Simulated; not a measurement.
# Ni2Se2TlIr6Ti2, a composed functional: a self-consistent calculation at fixed positions

Program: an electronic-structure code (development build), plane waves with its own PAW datasets. The cell is a stack of two films. It was generated, and needn't be a real material.

## Input

Lengths are in Å, energies in eV and positions fractional. Keys for the starting density, mixing and convergence are left out.

```yaml
crystal:
  lattice:
    - [3.924619, 0.015746, 0.033245]
    - [0.015746, 3.906084, 0.10339]
    - [0.127054, 0.395135, 14.946564]
  atoms:
    - { symbol: Ni, position: [0.263542, 0.899561, 0.165057] }
    - { symbol: Ni, position: [0.763521, 0.400859, 0.162554] }
    - { symbol: Se, position: [0.760959, 0.894221, 0.063255] }
    - { symbol: Se, position: [0.251831, 0.403445, 0.262768] }
    - { symbol: Tl, position: [0.760014, 0.893759, 0.392361] }
    - { symbol: Ir, position: [0.599224, 0.055655, 0.521666] }
    - { symbol: Ir, position: [0.596109, 0.05181, 0.780165] }
    - { symbol: Ir, position: [0.087895, 0.049951, 0.654473] }
    - { symbol: Ir, position: [0.093842, 0.0732, 0.916856] }
    - { symbol: Ir, position: [0.599651, 0.552889, 0.651859] }
    - { symbol: Ir, position: [0.599531, 0.552985, 0.912328] }
    - { symbol: Ti, position: [0.096679, 0.554179, 0.523182] }
    - { symbol: Ti, position: [0.103296, 0.556009, 0.78436] }
kpoints:
  mp_grid: { grid: [5, 5, 2], shift: [0.5, 0.0, 0.0] }
magnetization:
  spin_polarized: false
scf:
  occupations: { method: fermi_dirac }
  lower_state_search: "off"
hamiltonian:
  pseudopotentials: { kind: paw }
  xc: { exchange: r2scan, correlation: pbe }
basis:
  ecutwfc: 500
```

## Result

- Free energy: -110789.7382 eV per cell, -8522.2876 eV per atom (its zero depends on the PAW datasets)
- Energy extrapolated to zero smearing: -110789.5707 eV per cell
- Valence electrons: 207
- k-points at the start of the run: 26
- Spin: not polarised

Electrons near each atom are the smooth valence density's integral over a sphere (radii in Å: Ni 1.38, Se 1.40, Tl 1.40, Ir 1.40, Ti 1.40). The spheres may overlap, only waves up to 11 Å⁻¹ are summed, and the values aren't ionic charges.

| Atom | Electrons |
|---|---|
| Ni 1 | 17.56 |
| Ni 2 | 17.56 |
| Se 3 | 15.17 |
| Se 4 | 15.11 |
| Tl 5 | 11.75 |
| Ir 6 | 16.50 |
| Ir 7 | 16.10 |
| Ir 8 | 16.13 |
| Ir 9 | 15.93 |
| Ir 10 | 16.14 |
| Ir 11 | 15.92 |
| Ti 12 | 10.91 |
| Ti 13 | 11.06 |

Long-wave Fourier components of the smooth valence density, as its integral over the cell times exp(-iG·r), in electrons:

| h k l | d, Å | Re | Im |
|---|---|---|---|
| 0 0 1 | 14.929 | 8.87 | 15.9 |
| 0 0 2 | 7.465 | -12.7 | -26.0 |
| 0 0 3 | 4.976 | -28.6 | 14.7 |
| 1 0 0 | 3.924 | -4.05 | 13.7 |
| 0 1 0 | 3.902 | 12.6 | 2.52 |
| 0 1 1 | 3.825 | 1.98 | 8.66 |
| 1 0 1 | 3.811 | -2.12 | 0.01 |
| 1 0 -1 | 3.780 | 8.23 | 6.99 |
| 0 0 4 | 3.732 | -12.6 | 21.9 |
| 0 1 -1 | 3.727 | 0.33 | -2.25 |
| 0 1 2 | 3.535 | 19.9 | 9.05 |
| 1 0 2 | 3.498 | 4.37 | 21.6 |
| 1 0 -2 | 3.450 | -1.97 | 23.0 |
| 0 1 -2 | 3.385 | 14.1 | 13.6 |

This state isn't known to be the ground state.
